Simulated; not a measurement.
# SbN4Dy3CdO6Tl, BLYP: a self-consistent calculation at fixed positions

Program: an electronic-structure code (development build), plane waves with its own PAW datasets. The cell is a stack of two films. It was generated, and needn't be a real material.

## Input

Lengths are in Å, energies in eV and positions fractional. Keys for the starting density, mixing and convergence are left out.

```yaml
crystal:
  lattice:
    - [5.205586, -0.023196, -0.294394]
    - [0.002618, -5.102208, -0.048185]
    - [-0.63107, 0.105786, 10.835192]
  atoms:
    - { symbol: Sb, position: [0.205777, 0.806082, 0.286811] }
    - { symbol: "N", position: [0.69322, 0.278959, 0.101445] }
    - { symbol: Dy, position: [0.21033, 0.296412, 0.096342] }
    - { symbol: Dy, position: [0.694735, 0.793425, 0.104925] }
    - { symbol: Dy, position: [0.661392, 0.294702, 0.296282] }
    - { symbol: Cd, position: [0.693367, 0.510267, 0.585514] }
    - { symbol: O, position: [0.871083, 0.048025, 0.630226] }
    - { symbol: O, position: [0.251965, 0.566179, 0.695583] }
    - { symbol: O, position: [0.784654, 0.668711, 0.896902] }
    - { symbol: O, position: [0.476935, 0.076511, 0.637557] }
    - { symbol: O, position: [0.238976, 0.586248, 0.464101] }
    - { symbol: O, position: [0.763887, 0.293799, 0.915767] }
    - { symbol: "N", position: [0.642012, 0.965093, 0.589217] }
    - { symbol: "N", position: [0.134716, 0.518698, 0.579199] }
    - { symbol: "N", position: [0.687308, 0.486204, 0.834901] }
    - { symbol: Tl, position: [0.215437, 0.033877, 0.85777] }
kpoints:
  mp_grid: { grid: [4, 4, 2], shift: [0.5, 0.0, 0.5] }
magnetization:
  spin_polarized: false
scf:
  occupations: { method: cold, width: 0.0146 }
  lower_state_search: "off"
hamiltonian:
  pseudopotentials: { kind: paw }
  xc: blyp
total_charge: 2
basis:
  ecutwfc: 420
```

## Result

- Free energy: -63077.7230 eV per cell, -3942.3577 eV per atom (its zero depends on the PAW datasets)
- Energy extrapolated to zero smearing: -63077.7219 eV per cell
- Valence electrons: 162
- k-points at the start of the run: 16
- Spin: not polarised

Electrons near each atom are the smooth valence density's integral over a sphere (radii in Å: Sb 1.40, N 1.02, Dy 1.40, Cd 1.40, O 0.95, Tl 1.40). The spheres may overlap, only waves up to 11 Å⁻¹ are summed, and the values aren't ionic charges.

| Atom | Electrons |
|---|---|
| Sb 1 | 13.07 |
| N 2 | 4.71 |
| Dy 3 | 17.84 |
| Dy 4 | 17.81 |
| Dy 5 | 17.94 |
| Cd 6 | 18.49 |
| O 7 | 5.84 |
| O 8 | 5.65 |
| O 9 | 6.05 |
| O 10 | 6.04 |
| O 11 | 5.61 |
| O 12 | 5.75 |
| N 13 | 6.09 |
| N 14 | 5.10 |
| N 15 | 5.79 |
| Tl 16 | 11.07 |

Long-wave Fourier components of the smooth valence density, as its integral over the cell times exp(-iG·r), in electrons:

| h k l | d, Å | Re | Im |
|---|---|---|---|
| 0 0 1 | 10.781 | 5.41 | -9.70 |
| 0 0 2 | 5.390 | -2.14 | -32.5 |
| 1 0 0 | 5.180 | -13.4 | 19.2 |
| 0 1 0 | 5.101 | -16.4 | -8.41 |
| 1 0 -1 | 4.892 | 10.0 | -6.49 |
| 0 1 -1 | 4.645 | 17.5 | -4.89 |
| 0 1 1 | 4.578 | 10.0 | -9.25 |
| 1 0 1 | 4.473 | 2.79 | 1.24 |
| 1 0 -2 | 3.969 | -9.47 | -0.08 |
| 0 1 -2 | 3.740 | -11.0 | -4.92 |
| 0 1 2 | 3.671 | -10.2 | 8.71 |
| 1 1 0 | 3.641 | 4.23 | -7.74 |
| 1 -1 0 | 3.629 | 1.46 | -16.3 |
| 0 0 3 | 3.594 | 2.64 | 21.7 |

This state isn't known to be the ground state.
